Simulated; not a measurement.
# NaRhRb2F6, PBE: a self-consistent calculation at fixed positions

Program: an electronic-structure code (development build), plane waves with its own PAW datasets. The cell is strained, with displaced atoms. It was generated, and needn't be a real material.

## Input

Lengths are in Å, energies in eV and positions fractional. Keys for the starting density, mixing and convergence are left out.

```yaml
crystal:
  lattice:
    - [-0.008559, 4.28867, 4.309272]
    - [4.262837, 0.020338, 4.280375]
    - [4.281575, 4.278512, 0.0016]
  atoms:
    - { symbol: Na, position: [0.506951, 0.502191, 0.505761] }
    - { symbol: Rh, position: [0.003245, 0.984062, 0.004771] }
    - { symbol: Rb, position: [0.254582, 0.247887, 0.249318] }
    - { symbol: Rb, position: [0.756819, 0.741657, 0.757401] }
    - { symbol: F, position: [0.762265, 0.236562, 0.220501] }
    - { symbol: F, position: [0.249471, 0.753031, 0.240567] }
    - { symbol: F, position: [0.218048, 0.757139, 0.78251] }
    - { symbol: F, position: [0.773342, 0.217123, 0.765554] }
    - { symbol: F, position: [0.239763, 0.23959, 0.759479] }
    - { symbol: F, position: [0.755961, 0.785636, 0.232665] }
kpoints:
  mp_grid: { grid: [4, 4, 4], shift: [0.0, 0.0, 0.0] }
magnetization:
  spin_polarized: false
scf:
  occupations: { method: cold, width: 0.0975 }
  lower_state_search: "off"
hamiltonian:
  pseudopotentials: { kind: paw }
  xc: pbe
basis:
  ecutwfc: 420
```

## Result

- Free energy: -19281.1151 eV per cell, -1928.1115 eV per atom (its zero depends on the PAW datasets)
- Energy extrapolated to zero smearing: -19281.1151 eV per cell
- Valence electrons: 86
- k-points at the start of the run: 36
- Spin: not polarised

Electrons near each atom are the smooth valence density's integral over a sphere (radii in Å: Na 1.40, Rh 1.40, Rb 1.40, F 0.96). The spheres may overlap, only waves up to 11 Å⁻¹ are summed, and the values aren't ionic charges.

| Atom | Electrons |
|---|---|
| Na 1 | 8.41 |
| Rh 2 | 16.60 |
| Rb 3 | 7.46 |
| Rb 4 | 7.46 |
| F 5 | 6.70 |
| F 6 | 6.69 |
| F 7 | 6.73 |
| F 8 | 6.70 |
| F 9 | 6.67 |
| F 10 | 6.73 |

Long-wave Fourier components of the smooth valence density, as its integral over the cell times exp(-iG·r), in electrons:

| h k l | d, Å | Re | Im |
|---|---|---|---|
| 1 0 0 | 4.962 | 9.64 | 0.06 |
| 1 1 1 | 4.949 | 9.48 | 1.38 |
| 0 0 1 | 4.946 | 11.1 | -0.15 |
| 0 1 0 | 4.918 | 9.92 | 1.43 |
| 1 1 0 | 4.294 | 21.5 | 2.77 |
| 0 1 1 | 4.276 | 21.6 | 0.53 |
| 1 0 1 | 4.273 | 21.4 | 1.69 |
| 2 1 1 | 3.040 | 14.8 | 1.43 |
| 1 0 -1 | 3.040 | 15.4 | -1.28 |
| 1 1 2 | 3.026 | 15.2 | -1.70 |
| 1 2 1 | 3.020 | 15.0 | 2.29 |
| 1 -1 0 | 3.019 | 15.0 | 0.30 |
| 0 1 -1 | 3.018 | 15.0 | 2.20 |
| 2 1 0 | 2.596 | 3.11 | 1.59 |

This state isn't known to be the ground state.
